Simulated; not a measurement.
# O3H2, HSE06: a self-consistent calculation at fixed positions

Program: an electronic-structure code (development build), plane waves with its own PAW datasets. The system is an isolated atom, molecule or cluster in a periodic box.

## Input

Lengths are in Å, energies in eV and positions fractional. Keys for the starting density, mixing and convergence are left out.

```yaml
crystal:
  lattice:
    - [10.848277, 0.0, 0.0]
    - [0.0, 11.185708, 0.0]
    - [0.0, 0.0, 9.969243]
  atoms:
    - { symbol: O, position: [0.46700266, 0.442494675, 0.562500561] }
    - { symbol: O, position: [0.464369254, 0.502972667, 0.445907489] }
    - { symbol: O, position: [0.577799674, 0.529751042, 0.437499439] }
    - { symbol: H, position: [0.402048945, 0.389920599, 0.553129502] }
    - { symbol: H, position: [0.597951055, 0.610079401, 0.471753676] }
kpoints:
  mp_grid: { grid: [1, 1, 1], shift: [0, 0, 0] }
magnetization:
  spin_polarized: false
scf:
  occupations: { method: fermi_dirac }
hamiltonian:
  pseudopotentials: { kind: paw }
  xc: hse06
basis:
  ecutwfc: 420
```

## Result

- Free energy: -1725.9439 eV per cell, -345.1888 eV per atom (its zero depends on the PAW datasets)
- Valence electrons: 20
- k-points at the start of the run: 1
- Spin: not polarised

Electrons near each atom are the smooth valence density's integral over a sphere (radii in Å: O 0.95, H 0.66). The spheres may overlap, only waves up to 11 Å⁻¹ are summed, and the values aren't ionic charges.

| Atom | Electrons |
|---|---|
| O 1 | 6.09 |
| O 2 | 6.22 |
| O 3 | 6.18 |
| H 4 | 1.19 |
| H 5 | 1.01 |

Long-wave Fourier components of the smooth valence density, as its integral over the cell times exp(-iG·r), in electrons:

| h k l | d, Å | Re | Im |
|---|---|---|---|
| 0 1 0 | 11.186 | -18.7 | -0.93 |
| 1 0 0 | 10.848 | -18.2 | 0.32 |
| 0 0 1 | 9.969 | -18.0 | -1.83 |
| 1 1 0 | 7.787 | 15.6 | 0.66 |
| 1 -1 0 | 7.787 | 18.3 | -1.32 |
| 0 1 1 | 7.442 | 18.2 | 2.72 |
| 0 1 -1 | 7.442 | 15.3 | -1.10 |
| 1 0 1 | 7.340 | 17.6 | 1.26 |
| 1 0 -1 | 7.340 | 15.0 | -1.80 |
| 1 1 1 | 6.137 | -16.5 | -2.19 |
| 1 1 -1 | 6.137 | -11.5 | 1.01 |
| 1 -1 1 | 6.137 | -16.3 | -0.45 |
| 1 -1 -1 | 6.137 | -16.6 | 2.77 |
| 0 2 0 | 5.593 | 15.2 | 1.47 |

This state isn't known to be the ground state.
